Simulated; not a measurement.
# Si4Co4Dy2, PBE: a self-consistent calculation at fixed positions

Program: an electronic-structure code (development build), plane waves with its own PAW datasets. The cell matches entry 1541024 of the Crystallography Open Database, at 1.009 times its volume per atom.

## Input

Lengths are in Å, energies in eV and positions fractional. Keys for the starting density, mixing and convergence are left out.

```yaml
crystal:
  lattice:
    - [0.0, 0.0, 9.7787536]
    - [-3.94760761, 3.94760761, 0.0]
    - [1.9738038, 1.9738038, -4.8893768]
  atoms:
    - { symbol: Si, position: [0.38, 0.0, 0.0] }
    - { symbol: Si, position: [0.88, 0.5, 0.0] }
    - { symbol: Si, position: [0.12, 0.5, 0.0] }
    - { symbol: Si, position: [0.62, 0.0, 0.0] }
    - { symbol: Co, position: [0.0, 0.75, 0.5] }
    - { symbol: Co, position: [0.5, 0.25, 0.5] }
    - { symbol: Co, position: [0.0, 0.25, 0.5] }
    - { symbol: Co, position: [0.5, 0.75, 0.5] }
    - { symbol: Dy, position: [0.0, 0.0, 0.0] }
    - { symbol: Dy, position: [0.5, 0.5, 0.0] }
kpoints:
  mp_grid: { grid: [4, 3, 6], shift: [0.0, 0.0, 0.0] }
magnetization:
  spin_polarized: true
scf:
  occupations: { method: gaussian, width: 0.0856 }
hamiltonian:
  pseudopotentials: { kind: paw }
  xc: pbe
basis:
  ecutwfc: 420
```

## Result

- Free energy: -44265.9780 eV per cell, -4426.5978 eV per atom (its zero depends on the PAW datasets)
- Energy extrapolated to zero smearing: -44265.9475 eV per cell
- Valence electrons: 124
- k-points at the start of the run: 38 (the crystal's symmetry wasn't imposed)
- Spin: collinear
- Total spin moment of the cell: about 9.8 μB

Electrons near each atom are the smooth valence density's integral over a sphere (radii in Å: Si 1.40, Co 1.39, Dy 1.40). The spheres may overlap, only waves up to 11 Å⁻¹ are summed, and the values aren't ionic charges. The spin moments are the program's own, from other spheres that don't overlap.

| Atom | Electrons | Spin moment, μB |
|---|---|---|
| Si 1 | 3.76 | -0.01 |
| Si 2 | 3.76 | -0.01 |
| Si 3 | 3.76 | -0.01 |
| Si 4 | 3.76 | -0.01 |
| Co 5 | 16.89 | 0.08 |
| Co 6 | 16.89 | 0.08 |
| Co 7 | 16.89 | 0.08 |
| Co 8 | 16.89 | 0.08 |
| Dy 9 | 17.86 | 4.74 |
| Dy 10 | 17.86 | 4.74 |

Long-wave Fourier components of the smooth valence density, as its integral over the cell times exp(-iG·r), in electrons:

| h k l | d, Å | Re | Im |
|---|---|---|---|
| 2 0 -1 | 4.889 | -27.0 | 0.00 |
| 1 1 -1 | 3.661 | 23.5 | 0.00 |
| 1 -1 0 | 3.661 | 23.5 | 0.00 |
| 1 1 0 | 3.661 | 23.5 | 0.00 |
| 1 -1 -1 | 3.661 | 23.5 | 0.00 |
| 0 2 0 | 2.791 | -21.3 | 0.00 |
| 0 0 1 | 2.791 | -21.4 | 0.00 |
| 3 1 -2 | 2.514 | 23.2 | 0.00 |
| 3 1 -1 | 2.514 | 23.2 | 0.00 |
| 3 -1 -2 | 2.514 | 23.2 | 0.00 |
| 3 -1 -1 | 2.514 | 23.2 | 0.00 |
| 4 0 -2 | 2.445 | 63.6 | 0.00 |
| 2 2 -1 | 2.424 | 65.5 | 0.00 |
| 2 -2 -1 | 2.424 | 65.5 | 0.00 |

This state isn't known to be the ground state. An open f shell has many self-consistent states, and a run often ends in a higher one.
